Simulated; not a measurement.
# K2PtCl6, r2SCAN: a self-consistent calculation at fixed positions

Program: an electronic-structure code (development build), plane waves with its own PAW datasets. The cell is strained, with displaced atoms. It was generated, and needn't be a real material.

## Input

Lengths are in Å, energies in eV and positions fractional. Keys for the starting density, mixing and convergence are left out.

```yaml
crystal:
  lattice:
    - [-0.158295, 5.057285, 4.988538]
    - [4.624072, 0.080343, 4.749899]
    - [4.788782, 4.983356, -0.084366]
  atoms:
    - { symbol: K, position: [0.239352, 0.284332, 0.2464] }
    - { symbol: K, position: [0.725075, 0.753634, 0.764552] }
    - { symbol: Pt, position: [0.0401, 0.986142, 0.962942] }
    - { symbol: Cl, position: [0.794782, 0.234783, 0.21805] }
    - { symbol: Cl, position: [0.215478, 0.764984, 0.255305] }
    - { symbol: Cl, position: [0.246254, 0.777889, 0.718751] }
    - { symbol: Cl, position: [0.769291, 0.30482, 0.748353] }
    - { symbol: Cl, position: [0.216224, 0.212926, 0.793743] }
    - { symbol: Cl, position: [0.775567, 0.763746, 0.245176] }
kpoints:
  mp_grid: { grid: [3, 4, 3], shift: [0.0, 0.5, 0.0] }
magnetization:
  spin_polarized: false
scf:
  occupations: { method: fermi_dirac, width: 0.0266 }
  lower_state_search: "off"
hamiltonian:
  pseudopotentials: { kind: paw }
  xc: r2scan
basis:
  ecutwfc: 500
```

## Result

- Free energy: -22133.5954 eV per cell, -2459.2884 eV per atom (its zero depends on the PAW datasets)
- Energy extrapolated to zero smearing: -22133.5954 eV per cell
- Valence electrons: 78
- k-points at the start of the run: 18
- Spin: not polarised

Electrons near each atom are the smooth valence density's integral over a sphere (radii in Å: K 1.40, Pt 1.40, Cl 1.28). The spheres may overlap, only waves up to 11 Å⁻¹ are summed, and the values aren't ionic charges.

| Atom | Electrons |
|---|---|
| K 1 | 7.80 |
| K 2 | 7.81 |
| Pt 3 | 17.53 |
| Cl 4 | 6.22 |
| Cl 5 | 6.22 |
| Cl 6 | 6.37 |
| Cl 7 | 6.19 |
| Cl 8 | 6.69 |
| Cl 9 | 6.24 |

Long-wave Fourier components of the smooth valence density, as the integral over the cell of the density times exp(-iG·r), in electrons:

| h k l | d, Å | Re | Im |
|---|---|---|---|
| 1 0 0 | 5.828 | 20.1 | -3.82 |
| 0 0 1 | 5.716 | 17.2 | 3.16 |
| 1 1 1 | 5.576 | 21.4 | 0.38 |
| 0 1 0 | 5.458 | 15.6 | 1.84 |
| 1 0 1 | 4.978 | 11.6 | -2.06 |
| 1 1 0 | 4.901 | 11.3 | -6.90 |
| 0 1 1 | 4.778 | 10.7 | 1.99 |
| 2 1 1 | 3.549 | 16.0 | -1.25 |
| 1 0 -1 | 3.541 | 14.3 | -2.01 |
| 1 1 2 | 3.452 | 14.8 | 1.18 |
| 1 -1 0 | 3.442 | 14.4 | -3.33 |
| 0 1 -1 | 3.439 | 14.9 | -4.44 |
| 1 2 1 | 3.313 | 13.3 | -3.05 |
| 2 1 0 | 3.035 | 12.4 | -5.42 |

This state isn't known to be the ground state.
